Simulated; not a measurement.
# Ag4Yb2, r2SCAN +U: a self-consistent calculation at fixed positions

Program: an electronic-structure code (development build), plane waves with its own PAW datasets. The cell matches entry 1509726 of the Crystallography Open Database, at 0.985 times its volume per atom.

## Input

Lengths are in Å, energies in eV and positions fractional. Keys for the starting density, mixing and convergence are left out.

```yaml
crystal:
  lattice:
    - [-2.32337965, 3.583307, 4.06777966]
    - [2.32337965, -3.583307, 4.06777966]
    - [2.32337965, 3.583307, -4.06777966]
  atoms:
    - { symbol: Ag, position: [0.23, 0.17, 0.06] }
    - { symbol: Ag, position: [0.61, 0.17, 0.44] }
    - { symbol: Ag, position: [0.77, 0.83, 0.94] }
    - { symbol: Ag, position: [0.39, 0.83, 0.56] }
    - { symbol: Yb, position: [0.89, 0.64, 0.25] }
    - { symbol: Yb, position: [0.11, 0.36, 0.75] }
kpoints:
  mp_grid: { grid: [4, 5, 5], shift: [0.0, 0.5, 0.5] }
magnetization:
  spin_polarized: true
scf:
  occupations: { method: fermi_dirac, width: 0.0776 }
hamiltonian:
  pseudopotentials: { kind: paw }
  xc: r2scan
  hubbard: { projectors: atomic, sites: [{ species: Yb, l: f, u_eff: 6.37 }] }
basis:
  ecutwfc: 500
```

## Result

- Free energy: -58025.8990 eV per cell, -9670.9832 eV per atom (its zero depends on the PAW datasets)
- Energy extrapolated to zero smearing: -58025.8732 eV per cell
- Valence electrons: 124
- k-points at the start of the run: 51
- Spin: collinear, with every site's spin moment under 0.01 μB

Electrons near each atom are the smooth valence density's integral over a sphere (radii in Å: Ag 1.40, Yb 1.40). The spheres may overlap, only waves up to 11 Å⁻¹ are summed, and the values aren't ionic charges.

| Atom | Electrons |
|---|---|
| Ag 1 | 18.21 |
| Ag 2 | 18.21 |
| Ag 3 | 18.21 |
| Ag 4 | 18.21 |
| Yb 5 | 22.24 |
| Yb 6 | 22.24 |

Long-wave Fourier components of the smooth valence density, as its integral over the cell times exp(-iG·r), in electrons:

| h k l | d, Å | Re | Im |
|---|---|---|---|
| 0 1 -1 | 5.378 | -10.8 | 0.00 |
| 1 0 0 | 5.378 | 10.8 | 0.00 |
| 1 1 -1 | 4.068 | -39.6 | 0.00 |
| 0 1 0 | 4.035 | 4.69 | 0.00 |
| 1 0 -1 | 4.035 | 4.68 | 0.00 |
| 1 -1 1 | 3.583 | 5.29 | 0.00 |
| 0 2 -1 | 2.815 | 46.1 | 0.00 |
| 1 1 0 | 2.815 | -46.1 | 0.00 |
| 1 1 -2 | 2.815 | 46.1 | 0.00 |
| 2 0 -1 | 2.815 | -46.1 | 0.00 |
| 0 2 -2 | 2.689 | -12.4 | 0.00 |
| 2 0 0 | 2.689 | -12.4 | 0.00 |
| 0 1 -2 | 2.679 | 35.9 | 0.00 |
| 1 0 1 | 2.679 | 35.9 | 0.00 |

This state isn't known to be the ground state.
